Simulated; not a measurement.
# Se2Ir2Ba, PBEsol: a self-consistent calculation at fixed positions

Program: an electronic-structure code (development build), plane waves with its own PAW datasets. The cell is a known structure type with other elements put in, at an estimated volume. It was generated, and needn't be a real material.

## Input

Lengths are in Å, energies in eV and positions fractional. Keys for the starting density, mixing and convergence are left out.

```yaml
crystal:
  lattice:
    - [0.0, 4.13070508, 0.0]
    - [4.13070508, 0.0, 0.0]
    - [2.06535254, 2.06535254, -6.58023603]
  atoms:
    - { symbol: Se, position: [0.3523, 0.3523, 0.2954] }
    - { symbol: Se, position: [0.6477, 0.6477, 0.7046] }
    - { symbol: Ir, position: [0.75, 0.25, 0.5], spin: 1, spin_axis: [-0.20069, 0.65177, 0.73138] }
    - { symbol: Ir, position: [0.25, 0.75, 0.5], spin: 1, spin_axis: [0.86061, -0.50602, -0.05749] }
    - { symbol: Ba, position: [0.0, 0.0, 0.0] }
kpoints:
  mp_grid: { grid: [5, 5, 3], shift: [0.5, 0.5, 0.5] }
magnetization:
  noncollinear: true
  spin_orbit: false
scf:
  occupations: { method: fermi_dirac }
hamiltonian:
  pseudopotentials: { kind: paw }
  xc: pbesol
basis:
  ecutwfc: 420
```

## Result

- Free energy: -40310.7797 eV per cell, -8062.1559 eV per atom (its zero depends on the PAW datasets)
- Energy extrapolated to zero smearing: -40310.6933 eV per cell
- Valence electrons: 76
- k-points at the start of the run: 24
- Spin: spinor wavefunctions, with every site's spin moment under 0.01 μB

Electrons near each atom are the smooth valence density's integral over a sphere (radii in Å: Se 1.40, Ir 1.40, Ba 1.40). The spheres may overlap, only waves up to 11 Å⁻¹ are summed, and the values aren't ionic charges.

| Atom | Electrons |
|---|---|
| Se 1 | 15.37 |
| Se 2 | 15.37 |
| Ir 3 | 16.12 |
| Ir 4 | 16.12 |
| Ba 5 | 7.33 |

Long-wave Fourier components of the smooth valence density, as its integral over the cell times exp(-iG·r), in electrons:

| h k l | d, Å | Re | Im |
|---|---|---|---|
| 0 0 1 | 6.580 | -30.7 | 0.00 |
| 0 1 0 | 3.941 | -9.95 | 0.00 |
| 0 1 1 | 3.941 | -9.95 | 0.00 |
| 1 0 0 | 3.941 | -9.95 | 0.00 |
| 1 0 1 | 3.941 | -9.95 | 0.00 |
| 0 0 2 | 3.290 | 6.13 | 0.00 |
| 0 1 2 | 3.007 | 23.6 | 0.00 |
| 0 1 -1 | 3.007 | 23.6 | 0.00 |
| 1 0 2 | 3.007 | 23.6 | 0.00 |
| 1 0 -1 | 3.007 | 23.6 | 0.00 |
| 1 1 1 | 2.921 | 5.09 | 0.00 |
| 1 -1 0 | 2.921 | 5.09 | 0.00 |
| 1 1 0 | 2.670 | 14.7 | 0.00 |
| 1 1 2 | 2.670 | 14.7 | 0.00 |

This state isn't known to be the ground state.
